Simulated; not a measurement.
# Ni3Mg3Ce3, PBE: a self-consistent calculation at fixed positions

Program: an electronic-structure code (development build), plane waves with its own PAW datasets. The cell is a known structure type with other elements put in, then strained and with its atoms displaced. It was generated, and needn't be a real material.

## Input

Lengths are in Å, energies in eV and positions fractional. Keys for the starting density, mixing and convergence are left out.

```yaml
crystal:
  lattice:
    - [3.644825, 6.296912, -0.000949]
    - [-3.615804, 6.280156, 0.006956]
    - [-0.004776, 0.002096, 4.389786]
  atoms:
    - { symbol: Ni, position: [0.972185, 0.018475, 0.00673] }
    - { symbol: Ni, position: [0.362001, 0.302165, 0.516467] }
    - { symbol: Ni, position: [0.71502, 0.603741, 0.51607] }
    - { symbol: Mg, position: [0.76298, 0.245016, 0.50853] }
    - { symbol: Mg, position: [0.265955, 0.988487, 0.453608] }
    - { symbol: Mg, position: [0.97758, 0.779019, 0.492328] }
    - { symbol: Ce, position: [0.413642, 0.572135, 0.035947] }
    - { symbol: Ce, position: [0.601608, 0.992025, 0.998161] }
    - { symbol: Ce, position: [0.99906, 0.468795, 0.01246] }
kpoints:
  mp_grid: { grid: [3, 3, 4], shift: [0.5, 0.0, 0.0] }
magnetization:
  spin_polarized: false
scf:
  occupations: { method: fermi_dirac }
  lower_state_search: "off"
hamiltonian:
  pseudopotentials: { kind: paw }
  xc: pbe
basis:
  ecutwfc: 420
```

## Result

- Free energy: -43018.4783 eV per cell, -4779.8309 eV per atom (its zero depends on the PAW datasets)
- Energy extrapolated to zero smearing: -43018.1263 eV per cell
- Valence electrons: 120
- k-points at the start of the run: 19
- Spin: not polarised

Electrons near each atom are the smooth valence density's integral over a sphere (radii in Å: Ni 1.38, Mg 1.40, Ce 1.40). The spheres may overlap, only waves up to 11 Å⁻¹ are summed, and the values aren't ionic charges.

| Atom | Electrons |
|---|---|
| Ni 1 | 17.44 |
| Ni 2 | 17.45 |
| Ni 3 | 17.52 |
| Mg 4 | 9.13 |
| Mg 5 | 8.96 |
| Mg 6 | 9.10 |
| Ce 7 | 9.33 |
| Ce 8 | 9.36 |
| Ce 9 | 9.37 |

Long-wave Fourier components of the smooth valence density, as its integral over the cell times exp(-iG·r), in electrons:

| h k l | d, Å | Re | Im |
|---|---|---|---|
| 1 0 0 | 6.301 | 4.62 | 8.67 |
| 1 1 0 | 6.288 | 2.59 | 3.90 |
| 0 1 0 | 6.276 | 0.56 | -4.42 |
| 0 0 1 | 4.390 | -18.0 | -1.96 |
| 2 1 0 | 3.638 | 27.4 | 3.74 |
| 1 -1 0 | 3.630 | 25.4 | -14.8 |
| 1 2 0 | 3.623 | 29.7 | 3.06 |
| 1 0 -1 | 3.604 | 19.4 | 0.02 |
| 1 1 1 | 3.601 | 13.9 | 1.83 |
| 0 1 1 | 3.601 | 18.9 | 1.74 |
| 1 0 1 | 3.599 | 12.5 | -2.82 |
| 1 1 -1 | 3.598 | 17.4 | 6.82 |
| 0 1 -1 | 3.593 | 15.1 | 7.40 |
| 2 0 0 | 3.150 | -0.47 | 17.0 |

This state isn't known to be the ground state.
